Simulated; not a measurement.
# Ca4Zn4As6, PBEsol: a self-consistent calculation at fixed positions

Program: an electronic-structure code (development build), plane waves with its own PAW datasets. The cell is a known structure type with other elements put in, at an estimated volume. It was generated, and needn't be a real material.

## Input

Lengths are in Å, energies in eV and positions fractional. Keys for the starting density, mixing and convergence are left out.

```yaml
crystal:
  lattice:
    - [0.0, 4.18661, 0.0]
    - [7.887161, -2.093305, 0.0]
    - [-0.93542, 2.093305, -9.386174]
  atoms:
    - { symbol: Ca, position: [0.26674, 0.86919, 0.33571] }
    - { symbol: Ca, position: [0.73326, 0.13081, 0.66429] }
    - { symbol: Ca, position: [0.39395, 0.73768, 0.94978] }
    - { symbol: Ca, position: [0.60605, 0.26232, 0.05022] }
    - { symbol: Zn, position: [0.04012, 0.76594, 0.6857] }
    - { symbol: Zn, position: [0.95988, 0.23406, 0.3143] }
    - { symbol: Zn, position: [0.41019, 0.47324, 0.65286] }
    - { symbol: Zn, position: [0.58981, 0.52676, 0.34714] }
    - { symbol: As, position: [0.07743, 0.02999, 0.87513] }
    - { symbol: As, position: [0.92257, 0.97001, 0.12487] }
    - { symbol: As, position: [0.15341, 0.50649, 0.19967] }
    - { symbol: As, position: [0.84659, 0.49351, 0.80033] }
    - { symbol: As, position: [0.38709, 0.2341, 0.45992] }
    - { symbol: As, position: [0.61291, 0.7659, 0.54008] }
kpoints:
  mp_grid: { grid: [5, 3, 2], shift: [0.5, 0.5, 0.0] }
magnetization:
  spin_polarized: false
scf:
  occupations: { method: gaussian, width: 0.2097 }
  lower_state_search: "off"
hamiltonian:
  pseudopotentials: { kind: paw }
  xc: pbesol
basis:
  ecutwfc: 420
```

## Result

- Free energy: -49187.5164 eV per cell, -3513.3940 eV per atom (its zero depends on the PAW datasets)
- Energy extrapolated to zero smearing: -49187.5160 eV per cell
- Valence electrons: 178
- k-points at the start of the run: 16
- Spin: not polarised

Electrons near each atom are the smooth valence density's integral over a sphere (radii in Å: Ca 1.40, Zn 1.40, As 1.40). The spheres may overlap, only waves up to 11 Å⁻¹ are summed, and the values aren't ionic charges.

| Atom | Electrons |
|---|---|
| Ca 1 | 8.44 |
| Ca 2 | 8.44 |
| Ca 3 | 8.40 |
| Ca 4 | 8.40 |
| Zn 5 | 11.38 |
| Zn 6 | 11.38 |
| Zn 7 | 11.35 |
| Zn 8 | 11.35 |
| As 9 | 14.15 |
| As 10 | 14.15 |
| As 11 | 14.21 |
| As 12 | 14.21 |
| As 13 | 14.26 |
| As 14 | 14.26 |

Long-wave Fourier components of the smooth valence density, as its integral over the cell times exp(-iG·r), in electrons:

| h k l | d, Å | Re | Im |
|---|---|---|---|
| 0 0 1 | 9.386 | -12.6 | 0.00 |
| 0 1 0 | 7.848 | -6.91 | 0.00 |
| 0 1 -1 | 6.338 | 25.7 | 0.00 |
| 0 1 1 | 5.747 | -1.43 | 0.00 |
| 0 0 2 | 4.693 | -14.3 | 0.00 |
| 0 1 -2 | 4.216 | 11.1 | 0.00 |
| 1 0 0 | 3.975 | 6.59 | 0.00 |
| 1 -1 1 | 3.975 | 6.59 | 0.00 |
| 1 0 1 | 3.934 | 17.9 | 0.00 |
| 1 -1 0 | 3.934 | 17.9 | 0.00 |
| 0 2 0 | 3.924 | 7.19 | 0.00 |
| 0 1 2 | 3.863 | 31.0 | 0.00 |
| 0 2 -1 | 3.755 | 22.8 | 0.00 |
| 0 2 1 | 3.499 | 34.3 | 0.00 |

This state isn't known to be the ground state.
